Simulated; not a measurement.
# N2CH6, revPBE0: a self-consistent calculation at fixed positions

Program: an electronic-structure code (development build), plane waves with its own PAW datasets. The system is an isolated atom, molecule or cluster in a periodic box.

## Input

Lengths are in Å, energies in eV and positions fractional. Keys for the starting density, mixing and convergence are left out.

```yaml
crystal:
  lattice:
    - [10.757795, 0.0, 0.0]
    - [0.0, 10.541391, 0.0]
    - [0.0, 0.0, 10.953464]
  atoms:
    - { symbol: "N", position: [0.539374968, 0.504210692, 0.36105168], spin: 0.3333 }
    - { symbol: C, position: [0.458530947, 0.504418843, 0.463708905], spin: 0.3333 }
    - { symbol: "N", position: [0.521994065, 0.560933752, 0.576346396], spin: 0.3333 }
    - { symbol: H, position: [0.561493353, 0.599750301, 0.355462093] }
    - { symbol: H, position: [0.62246442, 0.460477391, 0.387211914] }
    - { symbol: H, position: [0.37753558, 0.549586178, 0.452872251] }
    - { symbol: H, position: [0.433706032, 0.400249699, 0.484168958] }
    - { symbol: H, position: [0.453765461, 0.556339678, 0.644537907] }
    - { symbol: H, position: [0.578540836, 0.483929129, 0.612799512] }
kpoints:
  mp_grid: { grid: [1, 1, 1], shift: [0, 0, 0] }
magnetization:
  spin_polarized: true
scf:
  occupations: { method: fermi_dirac, width: 0.0306 }
hamiltonian:
  pseudopotentials: { kind: paw }
  xc: revpbe0
basis:
  ecutwfc: 420
total_charge: 1
```

## Result

- Free energy: -1110.5770 eV per cell, -123.3974 eV per atom (its zero depends on the PAW datasets)
- Energy extrapolated to zero smearing: -1110.5770 eV per cell
- Valence electrons: 19
- k-points at the start of the run: 1
- Spin: collinear
- Total spin moment of the cell: about 1.0 μB

Electrons near each atom are the smooth valence density's integral over a sphere (radii in Å: N 1.02, C 1.06, H 0.66). The spheres may overlap, only waves up to 11 Å⁻¹ are summed, and the values aren't ionic charges. The spin moments are the program's own, from other spheres that don't overlap.

| Atom | Electrons | Spin moment, μB |
|---|---|---|
| N 1 | 5.37 | 0.12 |
| C 2 | 4.80 | 0.00 |
| N 3 | 5.18 | 0.14 |
| H 4 | 0.91 | 0.01 |
| H 5 | 0.90 | 0.00 |
| H 6 | 1.01 | 0.00 |
| H 7 | 0.78 | 0.05 |
| H 8 | 0.90 | 0.00 |
| H 9 | 0.83 | 0.00 |

Long-wave Fourier components of the smooth valence density, as its integral over the cell times exp(-iG·r), in electrons:

| h k l | d, Å | Re | Im |
|---|---|---|---|
| 0 0 1 | 10.954 | -15.0 | -2.70 |
| 1 0 0 | 10.758 | -17.4 | 0.94 |
| 0 1 0 | 10.541 | -17.6 | 2.30 |
| 1 0 1 | 7.675 | 14.3 | 2.08 |
| 1 0 -1 | 7.675 | 13.0 | -2.56 |
| 0 1 1 | 7.595 | 13.2 | 0.88 |
| 0 1 -1 | 7.595 | 14.5 | -4.45 |
| 1 1 0 | 7.529 | 15.8 | -3.08 |
| 1 -1 0 | 7.529 | 16.3 | 1.28 |
| 1 1 1 | 6.205 | -12.4 | -0.40 |
| 1 1 -1 | 6.205 | -12.4 | 4.26 |
| 1 -1 1 | 6.205 | -14.0 | -3.74 |
| 1 -1 -1 | 6.205 | -11.6 | 0.84 |
| 0 0 2 | 5.477 | 6.10 | 2.73 |

This state isn't known to be the ground state.
